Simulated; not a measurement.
# NiF6Sn, r2SCAN +U: a self-consistent calculation at fixed positions

Program: an electronic-structure code (development build), plane waves with its own PAW datasets. The cell is a known structure type with other elements put in, at an estimated volume. It was generated, and needn't be a real material.

## Input

Lengths are in Å, energies in eV and positions fractional. Keys for the starting density, mixing and convergence are left out.

```yaml
crystal:
  lattice:
    - [5.23293858, 0.0, 0.0]
    - [-2.61646878, 4.5318591, 0.0]
    - [-2.61646878, 1.5106197, 4.61526948]
  atoms:
    - { symbol: Ni, position: [0.5, 0.5, 0.5] }
    - { symbol: F, position: [0.421, 0.981, 0.249] }
    - { symbol: F, position: [0.019, 0.191, 0.249] }
    - { symbol: F, position: [0.809, 0.579, 0.249] }
    - { symbol: F, position: [0.579, 0.019, 0.751] }
    - { symbol: F, position: [0.981, 0.809, 0.751] }
    - { symbol: F, position: [0.191, 0.421, 0.751] }
    - { symbol: Sn, position: [0.0, 0.0, 0.0] }
kpoints:
  mp_grid: { grid: [4, 4, 4], shift: [0.0, 0.0, 0.0] }
magnetization:
  spin_polarized: true
scf:
  occupations: { method: fermi_dirac }
hamiltonian:
  pseudopotentials: { kind: paw }
  xc: r2scan
  hubbard:
    projectors: all-electron-ortho-atomic
    sites: [{ species: Ni, l: d, u_eff: 5.53 }]
basis:
  ecutwfc: 500
```

## Result

- Free energy: -16742.5225 eV per cell, -2092.8153 eV per atom (its zero depends on the PAW datasets)
- Energy extrapolated to zero smearing: -16742.5225 eV per cell
- Valence electrons: 74
- k-points at the start of the run: 36 (the crystal's symmetry wasn't imposed)
- Spin: collinear
- Total spin moment of the cell: about 2.0 μB

Electrons near each atom are the smooth valence density's integral over a sphere (radii in Å: Ni 1.38, F 0.96, Sn 1.40). The spheres may overlap, only waves up to 11 Å⁻¹ are summed, and the values aren't ionic charges. The spin moments are the program's own, from other spheres that don't overlap.

| Atom | Electrons | Spin moment, μB |
|---|---|---|
| Ni 1 | 16.29 | 1.89 |
| F 2 | 6.72 | 0.01 |
| F 3 | 6.72 | 0.01 |
| F 4 | 6.72 | 0.01 |
| F 5 | 6.72 | 0.01 |
| F 6 | 6.72 | 0.01 |
| F 7 | 6.72 | 0.01 |
| Sn 8 | 12.77 | 0.00 |

Eigenvalues of the Hubbard occupation matrices (spin up; spin down):

- Ni 1 3d: 1.00 1.00 1.00 1.00 1.00; 0.04 0.04 1.00 1.00 1.00

Long-wave Fourier components of the smooth valence density, as its integral over the cell times exp(-iG·r), in electrons:

| h k l | d, Å | Re | Im |
|---|---|---|---|
| 0 0 1 | 4.615 | -4.65 | 0.00 |
| 0 1 0 | 4.307 | 1.05 | 0.00 |
| 1 0 0 | 4.307 | 1.05 | 0.00 |
| 1 -1 -1 | 4.307 | 1.05 | 0.00 |
| 0 1 1 | 3.792 | 19.7 | 0.00 |
| 1 0 -1 | 3.792 | 19.7 | 0.00 |
| 1 -1 0 | 3.792 | 19.7 | 0.00 |
| 0 1 -1 | 2.751 | 23.7 | 0.00 |
| 1 0 1 | 2.751 | 23.7 | 0.00 |
| 1 -1 -2 | 2.751 | 23.7 | 0.00 |
| 1 1 0 | 2.616 | 6.14 | 0.00 |
| 1 -2 -1 | 2.616 | 6.14 | 0.00 |
| 2 -1 -1 | 2.616 | 6.14 | 0.00 |
| 0 1 2 | 2.363 | -9.84 | 0.00 |

This state isn't known to be the ground state.
